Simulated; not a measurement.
# Zn2Ni2Cu4, PBE: a self-consistent calculation at fixed positions

Program: an electronic-structure code (development build), plane waves with its own PAW datasets. The cell is strained, with displaced atoms. It was generated, and needn't be a real material.

## Input

Lengths are in Å, energies in eV and positions fractional. Keys for the starting density, mixing and convergence are left out.

```yaml
crystal:
  lattice:
    - [3.679764, -0.014071, -3.612731]
    - [0.021198, 3.635301, 0.035269]
    - [3.709295, 0.056468, 3.642263]
  atoms:
    - { symbol: Zn, position: [0.25845, 0.464, 0.224539] }
    - { symbol: Zn, position: [0.73425, 0.5093, 0.750872] }
    - { symbol: Ni, position: [0.033621, 0.032211, 0.02219] }
    - { symbol: Ni, position: [0.507716, 0.003934, 0.503423] }
    - { symbol: Cu, position: [0.249342, 0.515702, 0.73495] }
    - { symbol: Cu, position: [0.74817, 0.49118, 0.216405] }
    - { symbol: Cu, position: [0.015493, 0.010312, 0.501893] }
    - { symbol: Cu, position: [0.516784, 0.034352, 0.003122] }
kpoints:
  mp_grid: { grid: [4, 5, 4], shift: [0.0, 0.5, 0.0] }
magnetization:
  spin_polarized: false
scf:
  occupations: { method: gaussian, width: 0.1936 }
  lower_state_search: "off"
hamiltonian:
  pseudopotentials: { kind: paw }
  xc: pbe
basis:
  ecutwfc: 420
```

## Result

- Free energy: -44818.4861 eV per cell, -5602.3108 eV per atom (its zero depends on the PAW datasets)
- Energy extrapolated to zero smearing: -44818.4654 eV per cell
- Valence electrons: 136
- k-points at the start of the run: 42
- Spin: not polarised

Electrons near each atom are the smooth valence density's integral over a sphere (radii in Å: Zn 1.40, Ni 1.38, Cu 1.40). The spheres may overlap, only waves up to 11 Å⁻¹ are summed, and the values aren't ionic charges.

| Atom | Electrons |
|---|---|
| Zn 1 | 11.75 |
| Zn 2 | 11.60 |
| Ni 3 | 17.82 |
| Ni 4 | 17.73 |
| Cu 5 | 18.81 |
| Cu 6 | 18.81 |
| Cu 7 | 18.73 |
| Cu 8 | 18.90 |

Long-wave Fourier components of the smooth valence density, as the integral over the cell of the density times exp(-iG·r), in electrons:

| h k l | d, Å | Re | Im |
|---|---|---|---|
| 0 0 1 | 5.197 | 3.55 | -1.61 |
| 1 0 0 | 5.156 | -2.04 | -2.53 |
| 1 0 1 | 3.694 | 9.99 | 0.71 |
| 0 1 0 | 3.635 | 10.7 | -8.62 |
| 1 0 -1 | 3.627 | -14.6 | 4.78 |
| 0 1 1 | 3.010 | -8.80 | -7.39 |
| 1 -1 0 | 2.979 | 1.61 | -2.16 |
| 1 1 0 | 2.963 | 0.68 | -2.38 |
| 0 1 -1 | 2.948 | 1.25 | -2.98 |
| 1 1 1 | 2.606 | -14.4 | -1.88 |
| 0 0 2 | 2.598 | 11.0 | -15.4 |
| 1 -1 -1 | 2.592 | 10.1 | -1.13 |
| 2 0 0 | 2.578 | 8.16 | -12.9 |
| 1 -1 1 | 2.576 | -13.2 | -7.71 |

This state isn't known to be the ground state. Spin polarisation was switched off, and a magnetic state may lie much lower.
